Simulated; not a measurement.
# P2Ni2Lu7, a composed functional: a self-consistent calculation at fixed positions

Program: an electronic-structure code (development build), plane waves with its own PAW datasets. The cell is a known structure type with other elements put in, at an estimated volume. It was generated, and needn't be a real material.

## Input

Lengths are in Å, energies in eV and positions fractional. Keys for the starting density, mixing and convergence are left out.

```yaml
crystal:
  lattice:
    - [-1.820655, 7.195995, 4.472574]
    - [3.641309, 0.0, 0.0]
    - [1.820655, 7.195995, -4.472574]
  atoms:
    - { symbol: P, position: [0.3389, 0.3389, 0.6611] }
    - { symbol: Ni, position: [0.3048, 0.0684, 0.168] }
    - { symbol: Ni, position: [0.832, 0.0684, 0.6952] }
    - { symbol: P, position: [0.7335, 0.2335, 0.2665] }
    - { symbol: Lu, position: [0.0855, 0.7312, 0.6231] }
    - { symbol: Lu, position: [0.3769, 0.7312, 0.9145] }
    - { symbol: Lu, position: [0.0, 0.0, 0.0] }
    - { symbol: Lu, position: [0.716, 0.5823, 0.5514] }
    - { symbol: Lu, position: [0.4486, 0.5823, 0.284] }
    - { symbol: Lu, position: [0.6907, 0.376, 0.9387] }
    - { symbol: Lu, position: [0.0613, 0.376, 0.3093] }
kpoints:
  mp_grid: { grid: [3, 5, 3], shift: [0.5, 0.0, 0.5] }
magnetization:
  spin_polarized: false
scf:
  occupations: { method: fermi_dirac }
  lower_state_search: "off"
hamiltonian:
  pseudopotentials: { kind: paw }
  xc: { exchange: { pbe: 0.87, b88: 0.13 }, correlation: lyp }
basis:
  ecutwfc: 420
```

## Result

- Free energy: -116283.0762 eV per cell, -10571.1887 eV per atom (its zero depends on the PAW datasets)
- Energy extrapolated to zero smearing: -116282.9241 eV per cell
- Valence electrons: 221
- k-points at the start of the run: 16
- Spin: not polarised

Electrons near each atom are the smooth valence density's integral over a sphere (radii in Å: P 1.39, Ni 1.38, Lu 1.40). The spheres may overlap, only waves up to 11 Å⁻¹ are summed, and the values aren't ionic charges.

| Atom | Electrons |
|---|---|
| P 1 | 4.54 |
| Ni 2 | 17.98 |
| Ni 3 | 17.98 |
| P 4 | 4.57 |
| Lu 5 | 22.99 |
| Lu 6 | 22.99 |
| Lu 7 | 22.83 |
| Lu 8 | 23.01 |
| Lu 9 | 23.01 |
| Lu 10 | 23.10 |
| Lu 11 | 23.10 |

Long-wave Fourier components of the smooth valence density, as its integral over the cell times exp(-iG·r), in electrons:

| h k l | d, Å | Re | Im |
|---|---|---|---|
| 0 0 1 | 7.597 | 12.6 | 0.48 |
| 1 0 0 | 7.597 | 12.6 | -0.48 |
| 1 0 1 | 7.196 | -50.7 | 0.00 |
| 1 0 -1 | 4.473 | 18.1 | -25.5 |
| 1 0 2 | 4.228 | 8.09 | 2.14 |
| 2 0 1 | 4.228 | 8.09 | -2.14 |
| 0 0 2 | 3.799 | 3.20 | -3.82 |
| 2 0 0 | 3.799 | 3.20 | 3.82 |
| 2 0 2 | 3.598 | -19.7 | 0.00 |
| 0 1 1 | 3.530 | 8.49 | 0.00 |
| 1 -1 0 | 3.530 | 8.49 | 0.00 |
| 0 1 0 | 3.373 | -18.7 | 12.4 |
| 1 -1 -1 | 3.373 | -18.7 | 12.4 |
| 0 1 2 | 3.054 | 13.1 | -13.8 |

This state isn't known to be the ground state.
